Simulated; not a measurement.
# Rh2Mn2Lu2, r2SCAN: a self-consistent calculation at fixed positions

Program: an electronic-structure code (development build), plane waves with its own PAW datasets. The cell is a known structure type with other elements put in, at an estimated volume. It was generated, and needn't be a real material.

## Input

Lengths are in Å, energies in eV and positions fractional. Keys for the starting density, mixing and convergence are left out.

```yaml
crystal:
  lattice:
    - [4.032468, 0.0, 0.0]
    - [0.0, 4.032468, 0.0]
    - [0.0, 0.0, 6.888486]
  atoms:
    - { symbol: Rh, position: [0.25, 0.25, 0.7118] }
    - { symbol: Rh, position: [0.75, 0.75, 0.2882] }
    - { symbol: Mn, position: [0.75, 0.25, 0.5] }
    - { symbol: Mn, position: [0.25, 0.75, 0.5] }
    - { symbol: Lu, position: [0.25, 0.25, 0.1636] }
    - { symbol: Lu, position: [0.75, 0.75, 0.8364] }
kpoints:
  mp_grid: { grid: [5, 5, 3], shift: [0.5, 0.5, 0.0] }
magnetization:
  spin_polarized: false
scf:
  occupations: { method: fermi_dirac, width: 0.0315 }
  lower_state_search: "off"
hamiltonian:
  pseudopotentials: { kind: paw }
  xc: r2scan
basis:
  ecutwfc: 500
```

## Result

- Free energy: -50125.4672 eV per cell, -8354.2445 eV per atom (its zero depends on the PAW datasets)
- Energy extrapolated to zero smearing: -50125.4426 eV per cell
- Valence electrons: 114
- k-points at the start of the run: 12
- Spin: not polarised

Electrons near each atom are the smooth valence density's integral over a sphere (radii in Å: Rh 1.40, Mn 1.40, Lu 1.40). The spheres may overlap, only waves up to 11 Å⁻¹ are summed, and the values aren't ionic charges.

| Atom | Electrons |
|---|---|
| Rh 1 | 16.44 |
| Rh 2 | 16.44 |
| Mn 3 | 14.68 |
| Mn 4 | 14.68 |
| Lu 5 | 22.82 |
| Lu 6 | 22.82 |

Long-wave Fourier components of the smooth valence density, as its integral over the cell times exp(-iG·r), in electrons:

| h k l | d, Å | Re | Im |
|---|---|---|---|
| 0 0 1 | 6.888 | -11.5 | 0.00 |
| 0 1 1 | 3.480 | -8.50 | 0.00 |
| 0 1 -1 | 3.480 | 8.50 | 0.00 |
| 1 0 1 | 3.480 | -8.50 | 0.00 |
| 1 0 -1 | 3.480 | 8.50 | 0.00 |
| 0 0 2 | 3.444 | -16.0 | 0.00 |
| 1 1 0 | 2.851 | -33.6 | 0.00 |
| 1 -1 0 | 2.851 | 33.6 | 0.00 |
| 1 1 1 | 2.635 | -30.9 | 0.00 |
| 1 1 -1 | 2.635 | -30.9 | 0.00 |
| 1 -1 1 | 2.635 | 30.9 | 0.00 |
| 1 -1 -1 | 2.635 | 30.9 | 0.00 |
| 0 1 2 | 2.619 | -36.5 | 0.00 |
| 0 1 -2 | 2.619 | 36.5 | 0.00 |

This state isn't known to be the ground state.
